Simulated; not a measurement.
# HgPd, PBE: a self-consistent calculation at fixed positions

Program: an electronic-structure code (development build), plane waves with its own PAW datasets. The cell is a known structure type with other elements put in, then strained and with its atoms displaced. It was generated, and needn't be a real material.

## Input

Lengths are in Å, energies in eV and positions fractional. Keys for the starting density, mixing and convergence are left out.

```yaml
crystal:
  lattice:
    - [2.917526, 0.045757, 0.088489]
    - [0.045757, 2.996555, 0.038845]
    - [0.106125, 0.046586, 3.595595]
  atoms:
    - { symbol: Hg, position: [0.012282, 0.98121, 0.997384] }
    - { symbol: Pd, position: [0.474887, 0.470952, 0.511882] }
kpoints:
  mp_grid: { grid: [6, 6, 5], shift: [0.0, 0.0, 0.0] }
magnetization:
  spin_polarized: false
scf:
  occupations: { method: fermi_dirac }
  lower_state_search: "off"
hamiltonian:
  pseudopotentials: { kind: paw }
  xc: pbe
basis:
  ecutwfc: 420
```

## Result

- Free energy: -20786.2522 eV per cell, -10393.1261 eV per atom (its zero depends on the PAW datasets)
- Energy extrapolated to zero smearing: -20786.2414 eV per cell
- Valence electrons: 38
- k-points at the start of the run: 92
- Spin: not polarised

Electrons near each atom are the smooth valence density's integral over a sphere (radii in Å: Hg 1.40, Pd 1.40). The spheres may overlap, only waves up to 11 Å⁻¹ are summed, and the values aren't ionic charges.

| Atom | Electrons |
|---|---|
| Hg 1 | 18.87 |
| Pd 2 | 17.47 |

Long-wave Fourier components of the smooth valence density, as its integral over the cell times exp(-iG·r), in electrons:

| h k l | d, Å | Re | Im |
|---|---|---|---|
| 0 0 1 | 3.590 | 1.04 | 1.22 |
| 0 1 0 | 2.995 | 0.92 | -0.65 |
| 1 0 0 | 2.913 | 0.89 | -2.74 |
| 1 0 1 | 2.330 | 18.7 | 0.17 |
| 0 1 1 | 2.328 | 18.5 | 2.26 |
| 0 1 -1 | 2.272 | 17.8 | 3.19 |
| 1 0 -1 | 2.199 | 17.1 | 1.12 |
| 1 1 0 | 2.120 | 16.1 | 3.04 |
| 1 -1 0 | 2.058 | 15.7 | -1.76 |
| 1 1 1 | 1.876 | 0.48 | -1.36 |
| 1 -1 1 | 1.805 | 0.15 | -0.53 |
| 0 0 2 | 1.795 | 12.5 | -0.71 |
| 1 1 -1 | 1.779 | 0.73 | -2.31 |
| 1 -1 -1 | 1.766 | 0.07 | -1.61 |

This state isn't known to be the ground state.
